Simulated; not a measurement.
# ThS2, PBE: a self-consistent calculation at fixed positions

Program: an electronic-structure code (development build), plane waves with its own PAW datasets. The cell is a known structure type with other elements put in, then strained and with its atoms displaced. It was generated, and needn't be a real material.

## Input

Lengths are in Å, energies in eV and positions fractional. Keys for the starting density, mixing and convergence are left out.

```yaml
crystal:
  lattice:
    - [1.877391, 3.255197, -0.013242]
    - [-1.908751, 3.273302, -0.026436]
    - [0.021263, -0.036918, 6.207561]
  atoms:
    - { symbol: Th, position: [0.970845, 0.02072, 0.002266], spin: 0.3333 }
    - { symbol: S, position: [0.3255, 0.327712, 0.23226], spin: 0.3333 }
    - { symbol: S, position: [0.663972, 0.664778, 0.741], spin: 0.3333 }
kpoints:
  mp_grid: { grid: [6, 6, 3], shift: [0.0, 0.5, 0.5] }
magnetization:
  spin_polarized: true
scf:
  occupations: { method: fermi_dirac, width: 0.0753 }
hamiltonian:
  pseudopotentials: { kind: paw }
  xc: pbe
basis:
  ecutwfc: 420
total_charge: 1.0
```

## Result

- Free energy: -15049.6595 eV per cell, -5016.5532 eV per atom (its zero depends on the PAW datasets)
- Energy extrapolated to zero smearing: -15049.6146 eV per cell
- Valence electrons: 23
- k-points at the start of the run: 54
- Spin: collinear
- Total spin moment of the cell: about 0.4 μB

Electrons near each atom are the smooth valence density's integral over a sphere (radii in Å: Th 1.40, S 1.32). The spheres may overlap, only waves up to 11 Å⁻¹ are summed, and the values aren't ionic charges. The spin moments are the program's own, from other spheres that don't overlap.

| Atom | Electrons | Spin moment, μB |
|---|---|---|
| Th 1 | 8.66 | 0.03 |
| S 2 | 5.39 | 0.10 |
| S 3 | 5.21 | 0.18 |

Long-wave Fourier components of the smooth valence density, as its integral over the cell times exp(-iG·r), in electrons:

| h k l | d, Å | Re | Im |
|---|---|---|---|
| 0 0 1 | 6.207 | 9.09 | -0.09 |
| 0 1 0 | 3.289 | 1.56 | -0.72 |
| 1 1 0 | 3.264 | 1.31 | 0.09 |
| 1 0 0 | 3.262 | 1.49 | 0.70 |
| 0 0 2 | 3.104 | -1.18 | -1.05 |
| 0 1 -1 | 2.921 | 7.81 | -0.70 |
| 1 1 -1 | 2.903 | -0.73 | 0.35 |
| 0 1 1 | 2.892 | -0.85 | -1.01 |
| 1 0 -1 | 2.887 | 7.60 | 0.46 |
| 1 0 1 | 2.887 | -0.85 | 0.12 |
| 1 1 1 | 2.875 | 7.44 | 0.71 |
| 0 1 -2 | 2.271 | 3.62 | -0.36 |
| 1 1 -2 | 2.263 | 2.82 | 0.02 |
| 1 0 -2 | 2.248 | 3.48 | 0.15 |

This state isn't known to be the ground state.
